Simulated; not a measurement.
# Ti4Fe7, PBE +U: a self-consistent calculation at fixed positions

Program: an electronic-structure code (development build), plane waves with its own PAW datasets. The cell is a crystal's, with a point defect. It was generated, and needn't be a real material.

## Input

Lengths are in Å, energies in eV and positions fractional. Keys for the starting density, mixing and convergence are left out.

```yaml
crystal:
  lattice:
    - [2.328374, 4.051318, -0.034309]
    - [-2.381329, 4.081892, 0.01335]
    - [-0.077679, -0.019723, 7.562322]
  atoms:
    - { symbol: Ti, position: [0.274357, 0.361173, 0.027982] }
    - { symbol: Ti, position: [0.649687, 0.663677, 0.541497] }
    - { symbol: Ti, position: [0.320527, 0.342032, 0.43685] }
    - { symbol: Ti, position: [0.63195, 0.732778, 0.926687] }
    - { symbol: Fe, position: [0.852379, 0.82001, 0.246937] }
    - { symbol: Fe, position: [0.178789, 0.659366, 0.756595] }
    - { symbol: Fe, position: [0.334677, 0.871027, 0.255856] }
    - { symbol: Fe, position: [0.79539, 0.333661, 0.249088] }
    - { symbol: Fe, position: [0.646092, 0.214425, 0.751702] }
    - { symbol: Fe, position: [0.986198, 0.94919, 0.006563] }
    - { symbol: Fe, position: [0.943263, 0.037897, 0.502205] }
kpoints:
  mp_grid: { grid: [5, 5, 3], shift: [0.5, 0.0, 0.0] }
magnetization:
  spin_polarized: false
scf:
  occupations: { method: fermi_dirac, width: 0.0438 }
  lower_state_search: "off"
hamiltonian:
  pseudopotentials: { kind: paw }
  xc: pbe
  hubbard:
    projectors: all-electron-ortho-atomic
    sites: [{ species: Ti, l: d, u: 6.75, j: 0.9 }]
basis:
  ecutwfc: 420
```

## Result

- Free energy: -41338.0534 eV per cell, -3758.0049 eV per atom (its zero depends on the PAW datasets)
- Energy extrapolated to zero smearing: -41338.0043 eV per cell
- Valence electrons: 160
- k-points at the start of the run: 38
- Spin: not polarised

Electrons near each atom are the smooth valence density's integral over a sphere (radii in Å: Ti 1.40, Fe 1.40). The spheres may overlap, only waves up to 11 Å⁻¹ are summed, and the values aren't ionic charges.

| Atom | Electrons |
|---|---|
| Ti 1 | 11.05 |
| Ti 2 | 11.00 |
| Ti 3 | 10.98 |
| Ti 4 | 11.01 |
| Fe 5 | 16.59 |
| Fe 6 | 16.31 |
| Fe 7 | 16.37 |
| Fe 8 | 16.36 |
| Fe 9 | 16.25 |
| Fe 10 | 16.57 |
| Fe 11 | 16.32 |

Eigenvalues of the Hubbard occupation matrices (for one spin):

- Ti 1 3d: 0.15 0.18 0.29 0.30 0.46
- Ti 2 3d: 0.17 0.19 0.25 0.33 0.43
- Ti 3 3d: 0.16 0.17 0.20 0.40 0.44
- Ti 4 3d: 0.14 0.18 0.27 0.37 0.43

Long-wave Fourier components of the smooth valence density, as its integral over the cell times exp(-iG·r), in electrons:

| h k l | d, Å | Re | Im |
|---|---|---|---|
| 0 0 1 | 7.561 | 0.52 | -14.0 |
| 0 1 0 | 4.098 | 13.2 | 11.6 |
| 1 1 0 | 4.066 | 27.4 | 17.0 |
| 1 0 0 | 4.052 | 11.8 | 13.1 |
| 0 0 2 | 3.780 | -12.1 | 5.99 |
| 0 1 1 | 3.626 | 3.78 | -3.07 |
| 1 0 -1 | 3.602 | -0.93 | 4.21 |
| 1 1 -1 | 3.589 | 17.8 | -1.40 |
| 0 1 -1 | 3.580 | -0.89 | 18.6 |
| 1 1 1 | 3.573 | -25.7 | 13.6 |
| 1 0 1 | 3.542 | 6.97 | -14.5 |
| 0 1 2 | 2.800 | 6.76 | -6.84 |
| 1 0 -2 | 2.793 | 6.97 | -1.65 |
| 1 1 -2 | 2.776 | -7.91 | 0.56 |

This state isn't known to be the ground state.
